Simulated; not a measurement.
# Os2TbB2, a composed functional: a self-consistent calculation at fixed positions

Program: an electronic-structure code (development build), plane waves with its own PAW datasets. The cell is a known structure type with other elements put in, then strained and with its atoms displaced. It was generated, and needn't be a real material.

## Input

Lengths are in Å, energies in eV and positions fractional. Keys for the starting density, mixing and convergence are left out.

```yaml
crystal:
  lattice:
    - [-0.000908, 3.508932, 0.000238]
    - [3.506137, -0.000908, -0.002207]
    - [1.755543, 1.753696, -4.669653]
  atoms:
    - { symbol: Os, position: [0.769757, 0.23118, 0.494486] }
    - { symbol: Os, position: [0.239124, 0.744603, 0.508334] }
    - { symbol: Tb, position: [0.984646, 0.019866, 0.988246] }
    - { symbol: B, position: [0.382591, 0.350525, 0.247508] }
    - { symbol: B, position: [0.588438, 0.597393, 0.765705] }
kpoints:
  mp_grid: { grid: [6, 6, 4], shift: [0.5, 0.5, 0.0] }
magnetization:
  spin_polarized: false
scf:
  occupations: { method: fermi_dirac }
  lower_state_search: "off"
hamiltonian:
  pseudopotentials: { kind: paw }
  xc: { exchange: rpw86, correlation: none }
basis:
  ecutwfc: 420
```

## Result

- Free energy: -32870.9397 eV per cell, -6574.1879 eV per atom (its zero depends on the PAW datasets)
- Energy extrapolated to zero smearing: -32870.7878 eV per cell
- Valence electrons: 57
- k-points at the start of the run: 72
- Spin: not polarised

Electrons near each atom are the smooth valence density's integral over a sphere (radii in Å: Os 1.40, Tb 1.40, B 1.15). The spheres may overlap, only waves up to 11 Å⁻¹ are summed, and the values aren't ionic charges.

| Atom | Electrons |
|---|---|
| Os 1 | 15.92 |
| Os 2 | 15.93 |
| Tb 3 | 17.32 |
| B 4 | 3.50 |
| B 5 | 3.43 |

Long-wave Fourier components of the smooth valence density, as its integral over the cell times exp(-iG·r), in electrons:

| h k l | d, Å | Re | Im |
|---|---|---|---|
| 0 0 1 | 4.669 | -9.63 | 1.33 |
| 1 0 0 | 3.285 | 11.7 | 0.91 |
| 1 0 1 | 3.284 | 9.11 | 2.06 |
| 0 1 1 | 3.284 | 8.31 | -1.07 |
| 0 1 0 | 3.281 | 10.9 | -1.90 |
| 1 -1 0 | 2.481 | -2.62 | 3.51 |
| 1 1 1 | 2.480 | -2.64 | 0.36 |
| 0 0 2 | 2.334 | 20.4 | 1.28 |
| 0 1 2 | 2.329 | 12.1 | 0.41 |
| 1 0 -1 | 2.329 | 8.33 | 0.39 |
| 1 0 2 | 2.328 | 10.4 | 2.22 |
| 0 1 -1 | 2.326 | 10.2 | -1.56 |
| 1 -1 -1 | 2.192 | 20.6 | 0.12 |
| 1 1 2 | 2.191 | 20.4 | 1.36 |

A later search on this cell and these settings reached a lower state, so the state above isn't the ground state.
